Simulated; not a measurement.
# Cs2Br6, PBEsol with spin-orbit coupling: a self-consistent calculation at fixed positions

Program: an electronic-structure code (development build), plane waves with its own PAW datasets. The cell is a known structure type with other elements put in, at an estimated volume. It was generated, and needn't be a real material.

## Input

Lengths are in Å, energies in eV and positions fractional. Keys for the starting density, mixing and convergence are left out.

```yaml
crystal:
  lattice:
    - [4.225655, 7.319046, 0.0]
    - [-4.225655, 7.319046, 0.0]
    - [0.0, 0.0, 4.677736]
  atoms:
    - { symbol: Cs, position: [0.3333, 0.3334, 0.25] }
    - { symbol: Cs, position: [0.6666, 0.6667, 0.75] }
    - { symbol: Br, position: [0.375, 0.917, 0.25] }
    - { symbol: Br, position: [0.083, 0.292, 0.75] }
    - { symbol: Br, position: [0.708, 0.375, 0.25] }
    - { symbol: Br, position: [0.625, 0.083, 0.75] }
    - { symbol: Br, position: [0.917, 0.708, 0.25] }
    - { symbol: Br, position: [0.292, 0.625, 0.75] }
kpoints:
  mp_grid: { grid: [3, 3, 4], shift: [0.0, 0.0, 0.0] }
magnetization:
  noncollinear: true
  spin_orbit: true
scf:
  occupations: { method: gaussian, width: 0.0197 }
hamiltonian:
  pseudopotentials: { kind: paw_fr }
  xc: pbesol
basis:
  ecutwfc: 420
```

## Result

- Free energy: -27603.9916 eV per cell, -3450.4989 eV per atom (its zero depends on the PAW datasets)
- Energy extrapolated to zero smearing: -27603.9902 eV per cell
- Valence electrons: 60
- k-points at the start of the run: 15
- Spin: spinor wavefunctions, with every site's spin moment under 0.01 μB

Electrons near each atom are the smooth valence density's integral over a sphere (radii in Å: Cs 1.40, Br 1.40). The spheres may overlap, only waves up to 11 Å⁻¹ are summed, and the values aren't ionic charges.

| Atom | Electrons |
|---|---|
| Cs 1 | 6.72 |
| Cs 2 | 6.72 |
| Br 3 | 5.86 |
| Br 4 | 5.86 |
| Br 5 | 5.86 |
| Br 6 | 5.86 |
| Br 7 | 5.86 |
| Br 8 | 5.86 |

Long-wave Fourier components of the smooth valence density, as its integral over the cell times exp(-iG·r), in electrons:

| h k l | d, Å | Re | Im |
|---|---|---|---|
| 1 0 0 | 7.319 | -8.43 | 0.00 |
| 0 1 0 | 7.319 | -8.43 | 0.00 |
| 1 1 0 | 7.319 | -8.43 | 0.00 |
| 1 -1 0 | 4.226 | -0.74 | 0.01 |
| 2 1 0 | 4.226 | -0.74 | 0.00 |
| 1 2 0 | 4.226 | -0.74 | 0.00 |
| 0 1 1 | 3.942 | -1.64 | 0.00 |
| 0 1 -1 | 3.942 | 1.64 | 0.00 |
| 1 0 1 | 3.942 | -1.64 | 0.00 |
| 1 0 -1 | 3.942 | 1.64 | 0.00 |
| 1 1 1 | 3.942 | 1.64 | 0.00 |
| 1 1 -1 | 3.942 | -1.64 | 0.00 |
| 2 0 0 | 3.659 | -6.83 | 0.00 |
| 0 2 0 | 3.659 | -6.83 | 0.00 |

A later search on this cell and these settings reached a state 3.4 meV per atom lower, so the state above isn't the ground state.
